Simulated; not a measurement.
# CaCoO3, HSE06: a self-consistent calculation at fixed positions

Program: an electronic-structure code (development build), plane waves with its own PAW datasets. The cell is a known structure type with other elements put in, at an estimated volume. It was generated, and needn't be a real material.

## Input

Lengths are in Å, energies in eV and positions fractional. Keys for the starting density, mixing and convergence are left out.

```yaml
crystal:
  lattice:
    - [2.57016052, 2.60118419, 0.0]
    - [2.57016052, -2.60118419, 0.0]
    - [0.0, 0.0, -3.6618235]
  atoms:
    - { symbol: Ca, position: [0.5, 0.5, 0.0] }
    - { symbol: Co, position: [0.0, 0.0, 0.5], spin: 3.0 }
    - { symbol: O, position: [0.0, 0.0, 0.0] }
    - { symbol: O, position: [0.5, 0.0, 0.5] }
    - { symbol: O, position: [0.0, 0.5, 0.5] }
kpoints:
  mp_grid: { grid: [3, 3, 3], shift: [0, 0, 0] }
magnetization:
  spin_polarized: true
scf:
  occupations: { method: fermi_dirac }
hamiltonian:
  pseudopotentials: { kind: paw }
  xc: hse06
basis:
  ecutwfc: 420
```

## Result

The hybrid ran on the mesh above. Its free energy and density were then corrected to a 5×5×5 mesh, by adding the change that a PBE run showed between the two meshes.

- Free energy: -8644.2077 eV per cell, -1728.8415 eV per atom (its zero depends on the PAW datasets)
- Valence electrons: 45
- k-points at the start of the run: 8
- Spin: collinear
- Total spin moment of the cell: about 2.8 μB

Electrons near each atom are the smooth valence density's integral over a sphere (radii in Å: Ca 1.40, Co 1.39, O 0.95). The spheres may overlap, only waves up to 11 Å⁻¹ are summed, and the values aren't ionic charges. The spin moments are the program's own, from other spheres that don't overlap.

| Atom | Electrons | Spin moment, μB |
|---|---|---|
| Ca 1 | 8.47 | 0.00 |
| Co 2 | 18.56 | 2.35 |
| O 3 | 5.79 | -0.01 |
| O 4 | 5.79 | 0.09 |
| O 5 | 5.79 | 0.09 |

Long-wave Fourier components of the smooth valence density, as the integral over the cell of the density times exp(-iG·r), in electrons:

| h k l | d, Å | Re | Im |
|---|---|---|---|
| 0 0 1 | 3.662 | -11.8 | 0.00 |
| 0 1 0 | 3.656 | 11.9 | 0.00 |
| 1 0 0 | 3.656 | 11.9 | 0.00 |
| 1 -1 0 | 2.601 | 12.2 | 0.00 |
| 0 1 1 | 2.587 | -12.1 | 0.00 |
| 0 1 -1 | 2.587 | -12.1 | 0.00 |
| 1 0 1 | 2.587 | -12.1 | 0.00 |
| 1 0 -1 | 2.587 | -12.1 | 0.00 |
| 1 1 0 | 2.570 | 12.0 | 0.00 |
| 1 -1 1 | 2.121 | 3.82 | 0.00 |
| 1 -1 -1 | 2.121 | 3.82 | 0.00 |
| 1 1 1 | 2.104 | 3.78 | 0.00 |
| 1 1 -1 | 2.104 | 3.78 | 0.00 |
| 0 0 2 | 1.831 | 19.7 | 0.00 |

This state isn't known to be the ground state. The atoms' spin moments are those before the correction to the finer mesh. A hybrid can settle in a wrong state on a partly filled d or f shell, so these values are doubtful.
